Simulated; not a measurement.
# Cm2As2, PBE: a self-consistent calculation at fixed positions

Program: an electronic-structure code (development build), plane waves with its own PAW datasets. The cell is strained, with displaced atoms. It was generated, and needn't be a real material.

## Input

Lengths are in Å, energies in eV and positions fractional. Keys for the starting density, mixing and convergence are left out.

```yaml
crystal:
  lattice:
    - [-3.049337, 5.988586, 2.942474]
    - [2.93863, -0.012182, 2.85613]
    - [2.975256, 2.981656, -0.048807]
  atoms:
    - { symbol: Cm, position: [0.239494, 0.720925, 0.540709] }
    - { symbol: Cm, position: [0.682863, 0.231445, 0.544874] }
    - { symbol: As, position: [0.982413, 0.993907, 0.022037] }
    - { symbol: As, position: [0.497202, 0.498724, 0.039096] }
kpoints:
  mp_grid: { grid: [3, 5, 5], shift: [0.5, 0.5, 0.5] }
magnetization:
  spin_polarized: false
scf:
  occupations: { method: fermi_dirac }
  lower_state_search: "off"
hamiltonian:
  pseudopotentials: { kind: paw }
  xc: pbe
basis:
  ecutwfc: 420
```

## Result

- Free energy: -42096.2320 eV per cell, -10524.0580 eV per atom (its zero depends on the PAW datasets)
- Energy extrapolated to zero smearing: -42095.5664 eV per cell
- Valence electrons: 66
- k-points at the start of the run: 38
- Spin: not polarised

Electrons near each atom are the smooth valence density's integral over a sphere (radii in Å: Cm 1.40, As 1.40). The spheres may overlap, only waves up to 11 Å⁻¹ are summed, and the values aren't ionic charges.

| Atom | Electrons |
|---|---|
| Cm 1 | 15.42 |
| Cm 2 | 15.52 |
| As 3 | 14.04 |
| As 4 | 14.37 |

Long-wave Fourier components of the smooth valence density, as its integral over the cell times exp(-iG·r), in electrons:

| h k l | d, Å | Re | Im |
|---|---|---|---|
| 1 0 0 | 6.913 | -5.46 | -0.05 |
| 1 0 1 | 3.603 | 4.02 | 2.16 |
| 0 1 1 | 3.552 | 1.28 | 1.42 |
| 0 1 0 | 3.492 | -0.75 | 0.22 |
| 2 0 0 | 3.457 | 3.69 | -6.86 |
| 0 0 1 | 3.447 | 0.51 | 1.62 |
| 1 -1 0 | 3.389 | 0.80 | -1.10 |
| 1 1 1 | 3.371 | 0.38 | -4.95 |
| 2 0 1 | 2.991 | 37.4 | 2.59 |
| 1 -1 -1 | 2.983 | 36.9 | 11.2 |
| 1 1 0 | 2.901 | 36.4 | 8.68 |
| 1 0 -1 | 2.741 | 2.88 | 1.49 |
| 2 -1 0 | 2.732 | 6.05 | 3.66 |
| 2 1 1 | 2.686 | 4.94 | 4.90 |

This state isn't known to be the ground state.
